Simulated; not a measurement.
# Bi2O2Cl2, a composed functional: a self-consistent calculation at fixed positions

Program: an electronic-structure code (development build), plane waves with its own PAW datasets. The cell is strained, with displaced atoms. It was generated, and needn't be a real material.

## Input

Lengths are in Å, energies in eV and positions fractional. Keys for the starting density, mixing and convergence are left out.

```yaml
crystal:
  lattice:
    - [3.945286, -0.010154, 0.010853]
    - [-0.010154, 3.953116, 0.111372]
    - [0.020533, 0.21071, 7.47115]
  atoms:
    - { symbol: Bi, position: [0.252501, 0.243183, 0.169322] }
    - { symbol: Bi, position: [0.748957, 0.754609, 0.823515] }
    - { symbol: O, position: [0.235689, 0.770418, 0.009289] }
    - { symbol: O, position: [0.760677, 0.245438, 0.999605] }
    - { symbol: Cl, position: [0.23849, 0.24823, 0.636936] }
    - { symbol: Cl, position: [0.753301, 0.739293, 0.362323] }
kpoints:
  mp_grid: { grid: [5, 5, 3], shift: [0.0, 0.0, 0.0] }
magnetization:
  spin_polarized: false
scf:
  occupations: { method: fermi_dirac }
  lower_state_search: "off"
hamiltonian:
  pseudopotentials: { kind: paw }
  xc: { exchange: { rpw86: 0.43, b88: 0.57 }, correlation: lyp }
basis:
  ecutwfc: 420
```

## Result

- Free energy: -28210.0920 eV per cell, -4701.6820 eV per atom (its zero depends on the PAW datasets)
- Energy extrapolated to zero smearing: -28210.0920 eV per cell
- Valence electrons: 56
- k-points at the start of the run: 38
- Spin: not polarised

Electrons near each atom are the smooth valence density's integral over a sphere (radii in Å: Bi 1.40, O 0.95, Cl 1.28). The spheres may overlap, only waves up to 11 Å⁻¹ are summed, and the values aren't ionic charges.

| Atom | Electrons |
|---|---|
| Bi 1 | 12.57 |
| Bi 2 | 12.51 |
| O 3 | 5.65 |
| O 4 | 5.65 |
| Cl 5 | 6.20 |
| Cl 6 | 6.21 |

Long-wave Fourier components of the smooth valence density, as its integral over the cell times exp(-iG·r), in electrons:

| h k l | d, Å | Re | Im |
|---|---|---|---|
| 0 0 1 | 7.462 | 15.5 | -0.10 |
| 0 1 0 | 3.948 | 1.26 | -0.04 |
| 1 0 0 | 3.945 | 1.02 | 0.03 |
| 0 0 2 | 3.731 | -2.10 | -1.03 |
| 0 1 1 | 3.574 | -8.00 | -0.26 |
| 1 0 1 | 3.496 | -9.30 | -0.13 |
| 1 0 -1 | 3.479 | 10.1 | -0.55 |
| 0 1 -1 | 3.411 | 10.2 | -0.51 |
| 1 -1 0 | 2.798 | 12.3 | -0.77 |
| 0 1 2 | 2.792 | -17.2 | -1.00 |
| 1 1 0 | 2.783 | -12.1 | -0.78 |
| 1 0 2 | 2.719 | -17.3 | -0.63 |
| 1 0 -2 | 2.703 | 18.6 | -0.34 |
| 1 -1 -1 | 2.652 | -4.65 | -0.90 |

This state isn't known to be the ground state.
